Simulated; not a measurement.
# Cu2S2, PBE +U: a self-consistent calculation at fixed positions

Program: an electronic-structure code (development build), plane waves with its own PAW datasets. The cell is a known structure type with other elements put in, at an estimated volume. It was generated, and needn't be a real material.

## Input

Lengths are in Å, energies in eV and positions fractional. Keys for the starting density, mixing and convergence are left out.

```yaml
crystal:
  lattice:
    - [5.13373728, 2.56686864, 2.56686864]
    - [2.56686864, 5.13373728, 2.56686864]
    - [2.56686864, 2.56686864, 5.13373728]
  atoms:
    - { symbol: Cu, position: [0.0, 0.0, 0.0], spin: 1.0 }
    - { symbol: Cu, position: [0.5, 0.5, 0.5], spin: 1.0 }
    - { symbol: S, position: [0.25, 0.25, 0.25] }
    - { symbol: S, position: [0.75, 0.75, 0.75] }
kpoints:
  mp_grid: { grid: [6, 6, 6], shift: [0.5, 0.5, 0.5] }
magnetization:
  spin_polarized: true
scf:
  occupations: { method: fermi_dirac, width: 0.0153 }
hamiltonian:
  pseudopotentials: { kind: paw }
  xc: pbe
  hubbard:
    projectors: all-electron-ortho-atomic
    sites: [{ species: Cu, l: d, u_eff: 2.78 }]
basis:
  ecutwfc: 420
```

## Result

- Free energy: -15053.5253 eV per cell, -3763.3813 eV per atom (its zero depends on the PAW datasets)
- Energy extrapolated to zero smearing: -15053.5243 eV per cell
- Valence electrons: 50
- k-points at the start of the run: 28
- Spin: collinear, with every site's spin moment under 0.01 μB

Electrons near each atom are the smooth valence density's integral over a sphere (radii in Å: Cu 1.40, S 1.32). The spheres may overlap, only waves up to 11 Å⁻¹ are summed, and the values aren't ionic charges.

| Atom | Electrons |
|---|---|
| Cu 1 | 18.26 |
| Cu 2 | 18.26 |
| S 3 | 5.22 |
| S 4 | 5.22 |

Long-wave Fourier components of the smooth valence density, as its integral over the cell times exp(-iG·r), in electrons:

| h k l | d, Å | Re | Im |
|---|---|---|---|
| 0 1 1 | 2.964 | 23.9 | 0.00 |
| 1 0 1 | 2.964 | 23.9 | 0.00 |
| 1 1 0 | 2.964 | 23.9 | 0.00 |
| 2 2 2 | 2.964 | 23.8 | 0.00 |
| 1 2 1 | 2.567 | 30.6 | 0.00 |
| 2 1 1 | 2.567 | 30.6 | 0.00 |
| 1 1 2 | 2.567 | 30.6 | 0.00 |
| 1 -1 0 | 1.815 | 21.9 | 0.00 |
| 2 3 3 | 1.815 | 22.0 | 0.00 |
| 0 1 -1 | 1.815 | 21.9 | 0.00 |
| 1 0 -1 | 1.815 | 21.9 | 0.00 |
| 3 3 2 | 1.815 | 22.0 | 0.00 |
| 3 2 3 | 1.815 | 22.0 | 0.00 |
| 1 3 2 | 1.548 | 17.9 | 0.00 |

This state isn't known to be the ground state.
